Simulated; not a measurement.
# Na2Be2H6, PBE: a self-consistent calculation at fixed positions

Program: an electronic-structure code (development build), plane waves with its own PAW datasets. The cell is disordered. It was generated, and needn't be a real material.

## Input

Lengths are in Å, energies in eV and positions fractional. Keys for the starting density, mixing and convergence are left out.

```yaml
crystal:
  lattice:
    - [4.123819, -0.103677, 0.036512]
    - [0.623228, 3.378551, 0.22425]
    - [0.649203, -0.870044, 5.208485]
  atoms:
    - { symbol: Na, position: [0.33105, 0.023552, 0.847665] }
    - { symbol: Na, position: [0.739316, 0.503356, 0.10776] }
    - { symbol: Be, position: [0.166517, 0.320527, 0.373633] }
    - { symbol: Be, position: [0.867395, 0.060675, 0.613121] }
    - { symbol: H, position: [0.674105, 0.367024, 0.467833] }
    - { symbol: H, position: [0.479811, 0.47489, 0.650268] }
    - { symbol: H, position: [0.355803, 0.886545, 0.309587] }
    - { symbol: H, position: [0.432866, 0.575814, 0.451289] }
    - { symbol: H, position: [0.483977, 0.157414, 0.491117] }
    - { symbol: H, position: [0.144832, 0.776973, 0.430224] }
kpoints:
  mp_grid: { grid: [5, 5, 4], shift: [0.0, 0.0, 0.5] }
magnetization:
  spin_polarized: false
scf:
  occupations: { method: fermi_dirac }
  lower_state_search: "off"
hamiltonian:
  pseudopotentials: { kind: paw }
  xc: pbe
basis:
  ecutwfc: 420
```

## Result

- Free energy: -3243.9905 eV per cell, -324.3991 eV per atom (its zero depends on the PAW datasets)
- Energy extrapolated to zero smearing: -3243.9584 eV per cell
- Valence electrons: 28
- k-points at the start of the run: 50
- Spin: not polarised

Electrons near each atom are the smooth valence density's integral over a sphere (radii in Å: Na 1.40, Be 1.31, H 0.66). The spheres may overlap, only waves up to 11 Å⁻¹ are summed, and the values aren't ionic charges.

| Atom | Electrons |
|---|---|
| Na 1 | 8.66 |
| Na 2 | 8.55 |
| Be 3 | 2.43 |
| Be 4 | 2.14 |
| H 5 | 0.73 |
| H 6 | 0.66 |
| H 7 | 0.66 |
| H 8 | 0.74 |
| H 9 | 0.71 |
| H 10 | 0.72 |

Long-wave Fourier components of the smooth valence density, as its integral over the cell times exp(-iG·r), in electrons:

| h k l | d, Å | Re | Im |
|---|---|---|---|
| 0 0 1 | 5.247 | 4.54 | 0.50 |
| 1 0 0 | 4.029 | -5.54 | -0.25 |
| 1 0 1 | 3.453 | 6.61 | -0.01 |
| 0 1 0 | 3.384 | -0.39 | -1.69 |
| 1 0 -1 | 2.988 | -8.78 | 4.67 |
| 0 1 -1 | 2.980 | -2.26 | -9.01 |
| 1 1 0 | 2.838 | -1.69 | -11.4 |
| 0 1 1 | 2.725 | 0.46 | 8.73 |
| 0 0 2 | 2.623 | 0.60 | 0.80 |
| 1 1 1 | 2.520 | -3.89 | -10.9 |
| 1 1 -1 | 2.473 | -2.81 | -5.06 |
| 1 -1 0 | 2.399 | -1.86 | -12.2 |
| 1 0 2 | 2.365 | 11.9 | 1.03 |
| 1 -1 1 | 2.325 | 0.00 | -8.24 |

This state isn't known to be the ground state.
